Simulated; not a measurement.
# C3H8, a composed functional: a self-consistent calculation at fixed positions

Program: an electronic-structure code (development build), plane waves with its own PAW datasets. The system is an isolated atom, molecule or cluster in a periodic box.

## Input

Lengths are in Å, energies in eV and positions fractional. Keys for the starting density, mixing and convergence are left out.

```yaml
crystal:
  lattice:
    - [13.163854, 0.0, 0.0]
    - [0.0, 12.501405, 0.0]
    - [0.0, 0.0, 12.28592]
  atoms:
    - { symbol: C, position: [0.54836348, 0.45661461, 0.539820571], spin: 0.333 }
    - { symbol: C, position: [0.521408457, 0.541357293, 0.461542829], spin: 0.333 }
    - { symbol: C, position: [0.41002955, 0.570003949, 0.463255513], spin: 0.333 }
    - { symbol: H, position: [0.526604637, 0.378496472, 0.514276625] }
    - { symbol: H, position: [0.632253701, 0.455880621, 0.55932474] }
    - { symbol: H, position: [0.509106027, 0.476624823, 0.616162938] }
    - { symbol: H, position: [0.542532666, 0.518518969, 0.383837062] }
    - { symbol: H, position: [0.561958014, 0.61236714, 0.4813796] }
    - { symbol: H, position: [0.367746299, 0.498497957, 0.470598703] }
    - { symbol: H, position: [0.393772181, 0.6096689, 0.394647116] }
    - { symbol: H, position: [0.40099493, 0.621503528, 0.541823263] }
kpoints:
  mp_grid: { grid: [1, 1, 1], shift: [0, 0, 0] }
magnetization:
  spin_polarized: true
scf:
  occupations: { method: fermi_dirac }
hamiltonian:
  pseudopotentials: { kind: paw }
  xc: { exchange: pbesol, correlation: pbesol, exx: { coeff: 0.18 } }
basis:
  ecutwfc: 420
total_charge: 1
```

## Result

- Free energy: -860.9215 eV per cell, -78.2656 eV per atom (its zero depends on the PAW datasets)
- Energy extrapolated to zero smearing: -860.9209 eV per cell
- Valence electrons: 19
- k-points at the start of the run: 1
- Spin: collinear
- Total spin moment of the cell: about 1.0 μB

Electrons near each atom are the smooth valence density's integral over a sphere (radii in Å: C 1.06, H 0.66). The spheres may overlap, only waves up to 11 Å⁻¹ are summed, and the values aren't ionic charges. The spin moments are the program's own, from other spheres that don't overlap.

| Atom | Electrons | Spin moment, μB |
|---|---|---|
| C 1 | 4.65 | 0.03 |
| C 2 | 4.77 | 0.05 |
| C 3 | 4.66 | 0.03 |
| H 4 | 0.87 | 0.03 |
| H 5 | 0.78 | 0.04 |
| H 6 | 0.81 | 0.05 |
| H 7 | 0.88 | 0.07 |
| H 8 | 0.86 | 0.05 |
| H 9 | 0.89 | 0.01 |
| H 10 | 0.98 | 0.00 |
| H 11 | 0.73 | 0.06 |

Long-wave Fourier components of the smooth valence density, as its integral over the cell times exp(-iG·r), in electrons:

| h k l | d, Å | Re | Im |
|---|---|---|---|
| 1 0 0 | 13.164 | -16.7 | -0.72 |
| 0 1 0 | 12.501 | -16.9 | 2.41 |
| 0 0 1 | 12.286 | -17.4 | -1.02 |
| 1 1 0 | 9.065 | 16.7 | -1.51 |
| 1 -1 0 | 9.065 | 13.2 | 2.41 |
| 1 0 1 | 8.982 | 14.3 | 1.51 |
| 1 0 -1 | 8.982 | 16.4 | -0.17 |
| 0 1 1 | 8.763 | 16.9 | -1.34 |
| 0 1 -1 | 8.763 | 14.1 | -3.06 |
| 1 1 1 | 7.294 | -15.6 | 0.54 |
| 1 1 -1 | 7.294 | -15.0 | 2.16 |
| 1 -1 1 | 7.294 | -9.93 | -2.85 |
| 1 -1 -1 | 7.294 | -14.2 | -1.62 |
| 2 0 0 | 6.582 | 11.1 | 0.49 |

This state isn't known to be the ground state.
